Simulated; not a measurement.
# AgTb, r2SCAN: a self-consistent calculation at fixed positions

Program: an electronic-structure code (development build), plane waves with its own PAW datasets. The cell is a known structure type with other elements put in, at an estimated volume. It was generated, and needn't be a real material.

## Input

Lengths are in Å, energies in eV and positions fractional. Keys for the starting density, mixing and convergence are left out.

```yaml
crystal:
  lattice:
    - [3.624726, 0.0, 0.0]
    - [0.0, 3.624726, 0.0]
    - [0.0, 0.0, 3.624726]
  atoms:
    - { symbol: Ag, position: [0.0, 0.0, 0.0] }
    - { symbol: Tb, position: [0.5, 0.5, 0.5] }
kpoints:
  mp_grid: { grid: [5, 5, 5], shift: [0.5, 0.5, 0.5] }
magnetization:
  spin_polarized: false
scf:
  occupations: { method: cold, width: 0.0502 }
hamiltonian:
  pseudopotentials: { kind: paw }
  xc: r2scan
basis:
  ecutwfc: 500
```

## Result

- Free energy: -17555.7996 eV per cell, -8777.8998 eV per atom (its zero depends on the PAW datasets)
- Energy extrapolated to zero smearing: -17555.7977 eV per cell
- Valence electrons: 38
- k-points at the start of the run: 63 (the crystal's symmetry wasn't imposed)
- Spin: not polarised

Electrons near each atom are the smooth valence density's integral over a sphere (radii in Å: Ag 1.40, Tb 1.40). The spheres may overlap, only waves up to 11 Å⁻¹ are summed, and the values aren't ionic charges.

| Atom | Electrons |
|---|---|
| Ag 1 | 18.18 |
| Tb 2 | 16.78 |

Long-wave Fourier components of the smooth valence density, as its integral over the cell times exp(-iG·r), in electrons:

| h k l | d, Å | Re | Im |
|---|---|---|---|
| 0 0 1 | 3.625 | 1.13 | 0.00 |
| 0 1 0 | 3.625 | 1.13 | 0.00 |
| 1 0 0 | 3.625 | 1.13 | 0.00 |
| 0 1 1 | 2.563 | 21.2 | 0.00 |
| 0 1 -1 | 2.563 | 21.2 | 0.00 |
| 1 0 1 | 2.563 | 21.2 | 0.00 |
| 1 0 -1 | 2.563 | 21.2 | 0.00 |
| 1 1 0 | 2.563 | 21.2 | 0.00 |
| 1 -1 0 | 2.563 | 21.2 | 0.00 |
| 1 1 1 | 2.093 | 0.51 | 0.00 |
| 1 1 -1 | 2.093 | 0.51 | 0.00 |
| 1 -1 1 | 2.093 | 0.51 | 0.00 |
| 1 -1 -1 | 2.093 | 0.51 | 0.00 |
| 0 0 2 | 1.812 | 13.8 | 0.00 |

This state isn't known to be the ground state.
